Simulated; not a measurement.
# O8P2H4Rb2, PBE: a self-consistent calculation at fixed positions

Program: an electronic-structure code (development build), plane waves with its own PAW datasets. The cell is strained, with displaced atoms. It was generated, and needn't be a real material.

## Input

Lengths are in Å, energies in eV and positions fractional. Keys for the starting density, mixing and convergence are left out.

```yaml
crystal:
  lattice:
    - [-0.000401, 5.357255, 3.635637]
    - [-0.00041, -5.358499, 3.63747]
    - [5.425462, 0.000626, -3.637159]
  atoms:
    - { symbol: O, position: [0.275931, 0.040239, 0.041844] }
    - { symbol: O, position: [0.984438, 0.209692, 0.932439] }
    - { symbol: O, position: [0.984224, 0.258352, 0.452891] }
    - { symbol: O, position: [0.806558, 0.531049, 0.565175] }
    - { symbol: P, position: [0.015715, 0.013741, 0.99543] }
    - { symbol: P, position: [0.752243, 0.258354, 0.499941] }
    - { symbol: H, position: [0.280421, 0.902818, 0.896531] }
    - { symbol: H, position: [0.010173, 0.372142, 0.086105] }
    - { symbol: H, position: [0.107362, 0.228885, 0.563166] }
    - { symbol: H, position: [0.686598, 0.54071, 0.423346] }
    - { symbol: Rb, position: [0.512351, 0.506131, 0.989445] }
    - { symbol: Rb, position: [0.27909, 0.783745, 0.482261] }
    - { symbol: O, position: [0.986045, 0.057762, 0.249029] }
    - { symbol: O, position: [0.800009, 0.743385, 0.756414] }
    - { symbol: O, position: [0.471032, 0.060786, 0.257779] }
    - { symbol: O, position: [0.778462, 0.193032, 0.713522] }
kpoints:
  mp_grid: { grid: [4, 4, 4], shift: [0.0, 0.0, 0.0] }
magnetization:
  spin_polarized: false
scf:
  occupations: { method: tetrahedron }
  lower_state_search: "off"
hamiltonian:
  pseudopotentials: { kind: paw }
  xc: pbe
basis:
  ecutwfc: 420
```

## Result

- Free energy: -12630.4355 eV per cell, -789.4022 eV per atom (its zero depends on the PAW datasets)
- Valence electrons: 80
- k-points at the start of the run: 36
- Spin: not polarised

Electrons near each atom are the smooth valence density's integral over a sphere (radii in Å: O 0.95, P 1.39, H 0.66, Rb 1.40). The spheres may overlap, only waves up to 11 Å⁻¹ are summed, and the values aren't ionic charges.

| Atom | Electrons |
|---|---|
| O 1 | 6.08 |
| O 2 | 6.07 |
| O 3 | 6.05 |
| O 4 | 6.08 |
| P 5 | 9.07 |
| P 6 | 8.88 |
| H 7 | 0.78 |
| H 8 | 0.75 |
| H 9 | 0.94 |
| H 10 | 0.88 |
| Rb 11 | 7.46 |
| Rb 12 | 7.48 |
| O 13 | 5.83 |
| O 14 | 5.90 |
| O 15 | 5.91 |
| O 16 | 5.94 |

Long-wave Fourier components of the smooth valence density, as its integral over the cell times exp(-iG·r), in electrons:

| h k l | d, Å | Re | Im |
|---|---|---|---|
| 0 0 1 | 5.425 | -1.41 | 1.11 |
| 1 -1 0 | 5.358 | 0.33 | -0.28 |
| 0 1 -1 | 5.264 | 11.1 | 7.96 |
| 0 1 0 | 5.263 | 10.6 | -12.2 |
| 1 0 -1 | 5.262 | 9.99 | -12.2 |
| 1 0 0 | 5.262 | 11.1 | 7.57 |
| 1 -1 1 | 3.812 | 17.3 | 0.42 |
| 1 -1 -1 | 3.812 | 19.4 | -2.17 |
| 1 1 -1 | 3.637 | 2.79 | 0.88 |
| 0 1 -2 | 3.100 | -12.3 | -3.88 |
| 1 0 -2 | 3.100 | -0.85 | -13.3 |
| 0 1 1 | 3.100 | 2.41 | -11.7 |
| 1 0 1 | 3.100 | -15.8 | -3.65 |
| 1 -2 1 | 3.075 | 4.50 | -15.3 |

This state isn't known to be the ground state.
